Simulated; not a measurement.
# O8Ni2Mn4, PBE: a self-consistent calculation at fixed positions

Program: an electronic-structure code (development build), plane waves with its own PAW datasets. The cell matches entry 1530384 of the Crystallography Open Database, at 0.996 times its volume per atom.

## Input

Lengths are in Å, energies in eV and positions fractional. Keys for the starting density, mixing and convergence are left out.

```yaml
crystal:
  lattice:
    - [0.0, 4.21886985, 4.21886985]
    - [4.21886985, 0.0, 4.21886985]
    - [4.21886985, 4.21886985, 0.0]
  atoms:
    - { symbol: O, position: [0.385, 0.385, 0.385] }
    - { symbol: O, position: [0.405, 0.865, 0.865] }
    - { symbol: O, position: [0.385, 0.385, 0.845] }
    - { symbol: O, position: [0.865, 0.405, 0.865] }
    - { symbol: O, position: [0.845, 0.385, 0.385] }
    - { symbol: O, position: [0.865, 0.865, 0.865] }
    - { symbol: O, position: [0.385, 0.845, 0.385] }
    - { symbol: O, position: [0.865, 0.865, 0.405] }
    - { symbol: Ni, position: [0.0, 0.0, 0.0] }
    - { symbol: Ni, position: [0.25, 0.25, 0.25] }
    - { symbol: Mn, position: [0.625, 0.625, 0.625] }
    - { symbol: Mn, position: [0.125, 0.625, 0.625] }
    - { symbol: Mn, position: [0.625, 0.625, 0.125] }
    - { symbol: Mn, position: [0.625, 0.125, 0.625] }
kpoints:
  mp_grid: { grid: [4, 4, 4], shift: [0.0, 0.0, 0.0] }
magnetization:
  spin_polarized: true
scf:
  occupations: { method: fermi_dirac }
hamiltonian:
  pseudopotentials: { kind: paw }
  xc: pbe
basis:
  ecutwfc: 420
```

## Result

- Free energy: -31813.8404 eV per cell, -2272.4172 eV per atom (its zero depends on the PAW datasets)
- Energy extrapolated to zero smearing: -31813.7122 eV per cell
- Valence electrons: 144
- k-points at the start of the run: 8
- Spin: collinear
- Total spin moment of the cell: about 11.6 μB

Electrons near each atom are the smooth valence density's integral over a sphere (radii in Å: O 0.95, Ni 1.38, Mn 1.40). The spheres may overlap, only waves up to 11 Å⁻¹ are summed, and the values aren't ionic charges. The spin moments are the program's own, from other spheres that don't overlap.

| Atom | Electrons | Spin moment, μB |
|---|---|---|
| O 1 | 5.67 | -0.03 |
| O 2 | 5.67 | -0.03 |
| O 3 | 5.67 | -0.03 |
| O 4 | 5.67 | -0.03 |
| O 5 | 5.67 | -0.03 |
| O 6 | 5.67 | -0.03 |
| O 7 | 5.67 | -0.03 |
| O 8 | 5.67 | -0.03 |
| Ni 9 | 17.73 | -1.19 |
| Ni 10 | 17.73 | -1.19 |
| Mn 11 | 14.84 | 3.14 |
| Mn 12 | 14.84 | 3.14 |
| Mn 13 | 14.84 | 3.14 |
| Mn 14 | 14.84 | 3.14 |

Long-wave Fourier components of the smooth valence density, as its integral over the cell times exp(-iG·r), in electrons:

| h k l | d, Å | Re | Im |
|---|---|---|---|
| 0 0 1 | 4.872 | -4.86 | 4.86 |
| 0 1 0 | 4.872 | -4.86 | 4.86 |
| 1 0 0 | 4.872 | -4.86 | 4.86 |
| 1 1 1 | 4.872 | -4.86 | -4.86 |
| 0 1 -1 | 2.983 | 27.5 | 0.00 |
| 1 0 -1 | 2.983 | 27.5 | 0.00 |
| 1 1 2 | 2.983 | 27.5 | 0.00 |
| 1 2 1 | 2.983 | 27.5 | 0.00 |
| 1 -1 0 | 2.983 | 27.5 | 0.00 |
| 2 1 1 | 2.983 | 27.5 | 0.00 |
| 0 1 2 | 2.544 | 24.7 | 24.7 |
| 0 2 1 | 2.544 | 24.7 | 24.7 |
| 1 0 2 | 2.544 | 24.7 | 24.7 |
| 1 1 -1 | 2.544 | 24.7 | -24.7 |

This state isn't known to be the ground state.
